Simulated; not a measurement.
# Co5Y, a composed functional: a self-consistent calculation at fixed positions

Program: an electronic-structure code (development build), plane waves with its own PAW datasets. The cell is a known structure type with other elements put in, at an estimated volume. It was generated, and needn't be a real material.

## Input

Lengths are in Å, energies in eV and positions fractional. Keys for the starting density, mixing and convergence are left out.

```yaml
crystal:
  lattice:
    - [2.437983, 4.222706, 0.0]
    - [-2.437983, 4.222706, 0.0]
    - [0.0, 0.0, 3.97671]
  atoms:
    - { symbol: Co, position: [0.5, 0.5, 0.5] }
    - { symbol: Co, position: [0.5, 0.0, 0.5] }
    - { symbol: Co, position: [0.0, 0.5, 0.5] }
    - { symbol: Co, position: [0.3333, 0.3334, 0.0] }
    - { symbol: Co, position: [0.6666, 0.6667, 0.0] }
    - { symbol: "Y", position: [0.0, 0.0, 0.0] }
kpoints:
  mp_grid: { grid: [4, 4, 5], shift: [0.0, 0.0, 0.0] }
magnetization:
  spin_polarized: false
scf:
  occupations: { method: fermi_dirac }
  lower_state_search: "off"
hamiltonian:
  pseudopotentials: { kind: paw }
  xc: { exchange: b88, correlation: vwn5 }
basis:
  ecutwfc: 420
```

## Result

- Free energy: -29723.0850 eV per cell, -4953.8475 eV per atom (its zero depends on the PAW datasets)
- Energy extrapolated to zero smearing: -29722.8546 eV per cell
- Valence electrons: 96
- k-points at the start of the run: 21
- Spin: not polarised

Electrons near each atom are the smooth valence density's integral over a sphere (radii in Å: Co 1.39, Y 1.40). The spheres may overlap, only waves up to 11 Å⁻¹ are summed, and the values aren't ionic charges.

| Atom | Electrons |
|---|---|
| Co 1 | 16.99 |
| Co 2 | 16.99 |
| Co 3 | 16.99 |
| Co 4 | 16.97 |
| Co 5 | 16.97 |
| Y 6 | 9.01 |

Long-wave Fourier components of the smooth valence density, as its integral over the cell times exp(-iG·r), in electrons:

| h k l | d, Å | Re | Im |
|---|---|---|---|
| 0 1 0 | 4.223 | -21.7 | 0.00 |
| 1 0 0 | 4.223 | -21.7 | 0.00 |
| 1 1 0 | 4.223 | -21.7 | 0.00 |
| 0 0 1 | 3.977 | -7.22 | 0.00 |
| 0 1 1 | 2.895 | 5.04 | 0.00 |
| 0 1 -1 | 2.895 | 5.04 | 0.00 |
| 1 0 1 | 2.895 | 5.04 | 0.00 |
| 1 0 -1 | 2.895 | 5.04 | 0.00 |
| 1 1 1 | 2.895 | 5.05 | 0.00 |
| 1 1 -1 | 2.895 | 5.05 | 0.00 |
| 1 -1 0 | 2.438 | 15.1 | 0.01 |
| 1 2 0 | 2.438 | 15.1 | -0.01 |
| 2 1 0 | 2.438 | 15.1 | 0.01 |
| 0 2 0 | 2.111 | 23.2 | 0.01 |

This state isn't known to be the ground state.
